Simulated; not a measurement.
# CuCl2Ca2O2, PBE with spin-orbit coupling: a self-consistent calculation at fixed positions

Program: an electronic-structure code (development build), plane waves with its own PAW datasets. The cell is strained, with displaced atoms. It was generated, and needn't be a real material.

## Input

Lengths are in Å, energies in eV and positions fractional. Keys for the starting density, mixing and convergence are left out.

```yaml
crystal:
  lattice:
    - [0.007183, 3.954876, -0.033388]
    - [3.959194, 0.007183, 0.020387]
    - [1.943573, 2.045906, -7.660718]
  atoms:
    - { symbol: Cu, position: [0.424964, 0.568036, 0.978023], spin: 1, spin_axis: [-0.21051, -0.40837, 0.88821] }
    - { symbol: Cl, position: [0.307001, 0.356619, 0.382713] }
    - { symbol: Cl, position: [0.697959, 0.722693, 0.615443] }
    - { symbol: Ca, position: [0.105199, 0.068717, 0.799162] }
    - { symbol: Ca, position: [0.908304, 0.909651, 0.248257] }
    - { symbol: O, position: [0.481075, 0.991441, 0.032488] }
    - { symbol: O, position: [0.964194, 0.555395, 0.980223] }
kpoints:
  mp_grid: { grid: [5, 5, 3], shift: [0.5, 0.0, 0.5] }
magnetization:
  noncollinear: true
  spin_orbit: true
scf:
  occupations: { method: fermi_dirac, width: 0.0128 }
hamiltonian:
  pseudopotentials: { kind: paw_fr }
  xc: pbe
basis:
  ecutwfc: 420
```

## Result

- Free energy: -13561.3064 eV per cell, -1937.3295 eV per atom (its zero depends on the PAW datasets)
- Energy extrapolated to zero smearing: -13561.3061 eV per cell
- Valence electrons: 65
- k-points at the start of the run: 75
- Spin: spinor wavefunctions
- Total spin moment of the cell: about (0.0, 0.0, 0.0) μB

Electrons near each atom are the smooth valence density's integral over a sphere (radii in Å: Cu 1.40, Cl 1.28, Ca 1.40, O 0.95). The spheres may overlap, only waves up to 11 Å⁻¹ are summed, and the values aren't ionic charges. The spin moments are the program's own, under a smooth weight round each atom that overlaps its neighbours', so an atom can show some of a neighbour's spin and they needn't add up to the total.

| Atom | Electrons | Spin moment (x, y, z), μB |
|---|---|---|
| Cu 1 | 19.13 | 0.00, -0.01, 0.01 |
| Cl 2 | 6.25 | 0.00, 0.00, 0.00 |
| Cl 3 | 6.25 | 0.00, 0.00, 0.00 |
| Ca 4 | 8.52 | 0.00, 0.00, 0.00 |
| Ca 5 | 8.37 | 0.00, 0.00, 0.00 |
| O 6 | 5.60 | 0.00, 0.00, 0.00 |
| O 7 | 5.66 | 0.00, 0.00, 0.00 |

Long-wave Fourier components of the smooth valence density, as its integral over the cell times exp(-iG·r), in electrons:

| h k l | d, Å | Re | Im |
|---|---|---|---|
| 0 0 1 | 7.653 | 22.7 | 1.56 |
| 1 0 1 | 3.845 | -7.60 | -8.61 |
| 0 1 0 | 3.842 | -6.09 | 10.4 |
| 0 0 2 | 3.826 | 13.9 | 7.29 |
| 0 1 1 | 3.823 | -9.74 | 4.93 |
| 1 0 0 | 3.813 | -6.45 | -7.12 |
| 1 0 2 | 3.151 | -10.7 | -4.25 |
| 0 1 -1 | 3.144 | -9.12 | 8.64 |
| 0 1 2 | 3.112 | -16.2 | 1.31 |
| 1 0 -1 | 3.100 | -12.1 | -6.55 |
| 1 1 1 | 2.803 | 21.4 | -0.20 |
| 1 -1 0 | 2.793 | 17.4 | 8.67 |
| 1 -1 1 | 2.640 | -1.50 | 7.98 |
| 1 1 2 | 2.636 | -0.65 | 6.21 |

This state isn't known to be the ground state.
